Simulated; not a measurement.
# Be2Cd2Sb2Te2, LDA with spin-orbit coupling: a self-consistent calculation at fixed positions

Program: an electronic-structure code (development build), plane waves with its own PAW datasets. The cell is a known structure type with other elements put in, at an estimated volume. It was generated, and needn't be a real material.

## Input

Lengths are in Å, energies in eV and positions fractional. Keys for the starting density, mixing and convergence are left out.

```yaml
crystal:
  lattice:
    - [4.443102, 0.0, 0.0]
    - [0.0, 4.443102, 0.0]
    - [0.0, 0.0, 9.450517]
  atoms:
    - { symbol: Be, position: [0.25, 0.25, 0.35865] }
    - { symbol: Be, position: [0.75, 0.75, 0.64135] }
    - { symbol: Cd, position: [0.25, 0.75, 0.0] }
    - { symbol: Cd, position: [0.75, 0.25, 0.0] }
    - { symbol: Sb, position: [0.25, 0.25, 0.81486] }
    - { symbol: Sb, position: [0.75, 0.75, 0.18514] }
    - { symbol: Te, position: [0.25, 0.75, 0.5] }
    - { symbol: Te, position: [0.75, 0.25, 0.5] }
kpoints:
  mp_grid: { grid: [4, 4, 2], shift: [0.5, 0.5, 0.5] }
magnetization:
  noncollinear: true
  spin_orbit: true
scf:
  occupations: { method: fermi_dirac }
hamiltonian:
  pseudopotentials: { kind: paw_fr }
  xc: lda
basis:
  ecutwfc: 420
```

## Result

- Free energy: -42749.7567 eV per cell, -5343.7196 eV per atom (its zero depends on the PAW datasets)
- Energy extrapolated to zero smearing: -42749.6633 eV per cell
- Valence electrons: 106
- k-points at the start of the run: 3
- Spin: spinor wavefunctions, with every site's spin moment under 0.01 μB

Electrons near each atom are the smooth valence density's integral over a sphere (radii in Å: Be 1.31, Cd 1.40, Sb 1.40, Te 1.40). The spheres may overlap, only waves up to 11 Å⁻¹ are summed, and the values aren't ionic charges.

| Atom | Electrons |
|---|---|
| Be 1 | 1.53 |
| Be 2 | 1.53 |
| Cd 3 | 18.85 |
| Cd 4 | 18.85 |
| Sb 5 | 13.14 |
| Sb 6 | 13.14 |
| Te 7 | 14.18 |
| Te 8 | 14.18 |

Long-wave Fourier components of the smooth valence density, as its integral over the cell times exp(-iG·r), in electrons:

| h k l | d, Å | Re | Im |
|---|---|---|---|
| 0 0 1 | 9.450 | 17.2 | 0.00 |
| 0 0 2 | 4.725 | 41.9 | 0.00 |
| 0 1 1 | 4.021 | 18.7 | 0.00 |
| 0 1 -1 | 4.021 | -18.7 | 0.00 |
| 1 0 1 | 4.021 | 18.7 | 0.00 |
| 1 0 -1 | 4.021 | -18.7 | 0.00 |
| 0 1 2 | 3.237 | 14.9 | 0.00 |
| 0 1 -2 | 3.237 | -14.9 | 0.00 |
| 1 0 2 | 3.237 | 14.9 | 0.00 |
| 1 0 -2 | 3.237 | -14.9 | 0.00 |
| 0 0 3 | 3.150 | -8.25 | 0.00 |
| 1 1 0 | 3.142 | 27.8 | 0.00 |
| 1 -1 0 | 3.142 | -27.8 | 0.00 |
| 1 1 1 | 2.981 | 1.70 | 0.00 |

This state isn't known to be the ground state.
